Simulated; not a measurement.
# Au2P2Dy4, r2SCAN: a self-consistent calculation at fixed positions

Program: an electronic-structure code (development build), plane waves with its own PAW datasets. The cell is a known structure type with other elements put in, then strained and with its atoms displaced. It was generated, and needn't be a real material.

## Input

Lengths are in Å, energies in eV and positions fractional. Keys for the starting density, mixing and convergence are left out.

```yaml
crystal:
  lattice:
    - [4.556391, 3.433046, 0.002483]
    - [4.556391, -3.433047, -0.00048]
    - [-0.001262, -0.002471, -5.729046]
  atoms:
    - { symbol: Au, position: [0.48244, 0.496168, 0.992944] }
    - { symbol: Au, position: [0.507942, 0.485875, 0.50678] }
    - { symbol: P, position: [0.263033, 0.738419, 0.756348] }
    - { symbol: P, position: [0.742821, 0.252434, 0.248483] }
    - { symbol: Dy, position: [0.690703, 0.969047, 0.746716] }
    - { symbol: Dy, position: [0.315628, 0.033781, 0.246931] }
    - { symbol: Dy, position: [0.973013, 0.684599, 0.25264] }
    - { symbol: Dy, position: [0.025631, 0.304538, 0.752704] }
kpoints:
  mp_grid: { grid: [4, 4, 3], shift: [0.0, 0.0, 0.0] }
magnetization:
  spin_polarized: false
scf:
  occupations: { method: gaussian, width: 0.0497 }
  lower_state_search: standard
hamiltonian:
  pseudopotentials: { kind: paw }
  xc: r2scan
basis:
  ecutwfc: 500
```

## Result

- Free energy: -70302.6892 eV per cell, -8787.8362 eV per atom (its zero depends on the PAW datasets)
- Energy extrapolated to zero smearing: -70302.6454 eV per cell
- Valence electrons: 128
- k-points at the start of the run: 26
- Spin: not polarised

Electrons near each atom are the smooth valence density's integral over a sphere (radii in Å: Au 1.40, P 1.39, Dy 1.40). The spheres may overlap, only waves up to 11 Å⁻¹ are summed, and the values aren't ionic charges.

| Atom | Electrons |
|---|---|
| Au 1 | 18.39 |
| Au 2 | 18.32 |
| P 3 | 5.33 |
| P 4 | 5.08 |
| Dy 5 | 17.88 |
| Dy 6 | 17.87 |
| Dy 7 | 17.86 |
| Dy 8 | 17.88 |

Long-wave Fourier components of the smooth valence density, as its integral over the cell times exp(-iG·r), in electrons:

| h k l | d, Å | Re | Im |
|---|---|---|---|
| 0 0 1 | 5.729 | 0.17 | 1.44 |
| 0 1 0 | 5.484 | -12.1 | -2.58 |
| 1 0 0 | 5.484 | -12.5 | -0.57 |
| 1 1 0 | 4.556 | 2.57 | 2.59 |
| 1 0 -1 | 3.963 | 17.0 | -2.25 |
| 0 1 1 | 3.962 | 16.0 | 0.04 |
| 0 1 -1 | 3.961 | -16.1 | 0.81 |
| 1 0 1 | 3.960 | -16.8 | -3.78 |
| 1 1 -1 | 3.567 | -0.79 | -2.36 |
| 1 1 1 | 3.565 | 0.83 | 3.16 |
| 1 -1 0 | 3.433 | 10.4 | -0.22 |
| 1 -1 -1 | 2.946 | 48.9 | 0.51 |
| 1 -1 1 | 2.944 | -48.9 | 4.51 |
| 0 0 2 | 2.865 | -29.7 | -0.01 |

This state isn't known to be the ground state.
